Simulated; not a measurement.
# Cd2Rh3IrO8, r2SCAN: a self-consistent calculation at fixed positions

Program: an electronic-structure code (development build), plane waves with its own PAW datasets. The cell is a crystal's, with a point defect. It was generated, and needn't be a real material.

## Input

Lengths are in Å, energies in eV and positions fractional. Keys for the starting density, mixing and convergence are left out.

```yaml
crystal:
  lattice:
    - [0.018799, 4.309542, 4.346276]
    - [4.341486, -0.005945, 4.371021]
    - [4.368177, 4.360977, -0.032636]
  atoms:
    - { symbol: Cd, position: [0.984874, 0.980588, 0.036611] }
    - { symbol: Cd, position: [0.211766, 0.259451, 0.245305] }
    - { symbol: Rh, position: [0.622689, 0.640402, 0.613332] }
    - { symbol: Ir, position: [0.13743, 0.647009, 0.59736] }
    - { symbol: Rh, position: [0.624325, 0.612855, 0.121405] }
    - { symbol: Rh, position: [0.599313, 0.150557, 0.628692] }
    - { symbol: O, position: [0.415702, 0.37753, 0.368304] }
    - { symbol: O, position: [0.411837, 0.825401, 0.87796] }
    - { symbol: O, position: [0.383173, 0.395989, 0.799119] }
    - { symbol: O, position: [0.864287, 0.415142, 0.85663] }
    - { symbol: O, position: [0.839458, 0.37032, 0.404811] }
    - { symbol: O, position: [0.842162, 0.881413, 0.817357] }
    - { symbol: O, position: [0.407407, 0.800109, 0.399767] }
    - { symbol: O, position: [0.831306, 0.8508, 0.420774] }
kpoints:
  mp_grid: { grid: [4, 4, 4], shift: [0.0, 0.0, 0.0] }
magnetization:
  spin_polarized: false
scf:
  occupations: { method: tetrahedron }
  lower_state_search: "off"
hamiltonian:
  pseudopotentials: { kind: paw }
  xc: r2scan
basis:
  ecutwfc: 500
```

## Result

- Free energy: -52268.8373 eV per cell, -3733.4884 eV per atom (its zero depends on the PAW datasets)
- Valence electrons: 156
- k-points at the start of the run: 36
- Spin: not polarised

Electrons near each atom are the smooth valence density's integral over a sphere (radii in Å: Cd 1.40, Rh 1.40, Ir 1.40, O 0.95). The spheres may overlap, only waves up to 11 Å⁻¹ are summed, and the values aren't ionic charges.

| Atom | Electrons |
|---|---|
| Cd 1 | 18.95 |
| Cd 2 | 19.00 |
| Rh 3 | 17.11 |
| Ir 4 | 16.51 |
| Rh 5 | 16.71 |
| Rh 6 | 17.10 |
| O 7 | 5.77 |
| O 8 | 5.73 |
| O 9 | 5.86 |
| O 10 | 5.69 |
| O 11 | 5.81 |
| O 12 | 5.76 |
| O 13 | 5.87 |
| O 14 | 5.86 |

Long-wave Fourier components of the smooth valence density, as its integral over the cell times exp(-iG·r), in electrons:

| h k l | d, Å | Re | Im |
|---|---|---|---|
| 0 0 1 | 5.069 | -10.6 | 2.06 |
| 0 1 0 | 5.027 | -9.09 | 8.96 |
| 1 1 1 | 5.019 | -9.16 | -8.40 |
| 1 0 0 | 4.989 | -7.40 | 8.44 |
| 1 1 0 | 4.375 | 4.12 | -0.47 |
| 0 1 1 | 4.345 | 0.66 | -0.96 |
| 1 0 1 | 4.338 | 2.00 | -7.45 |
| 0 1 -1 | 3.101 | 26.9 | -0.49 |
| 1 1 2 | 3.086 | 28.8 | -6.80 |
| 1 0 -1 | 3.086 | 28.6 | 7.84 |
| 1 2 1 | 3.080 | 27.3 | 8.81 |
| 2 1 1 | 3.060 | 27.7 | 11.9 |
| 1 -1 0 | 3.054 | 29.3 | 3.87 |
| 1 1 -1 | 2.648 | 24.9 | -20.7 |

This state isn't known to be the ground state.
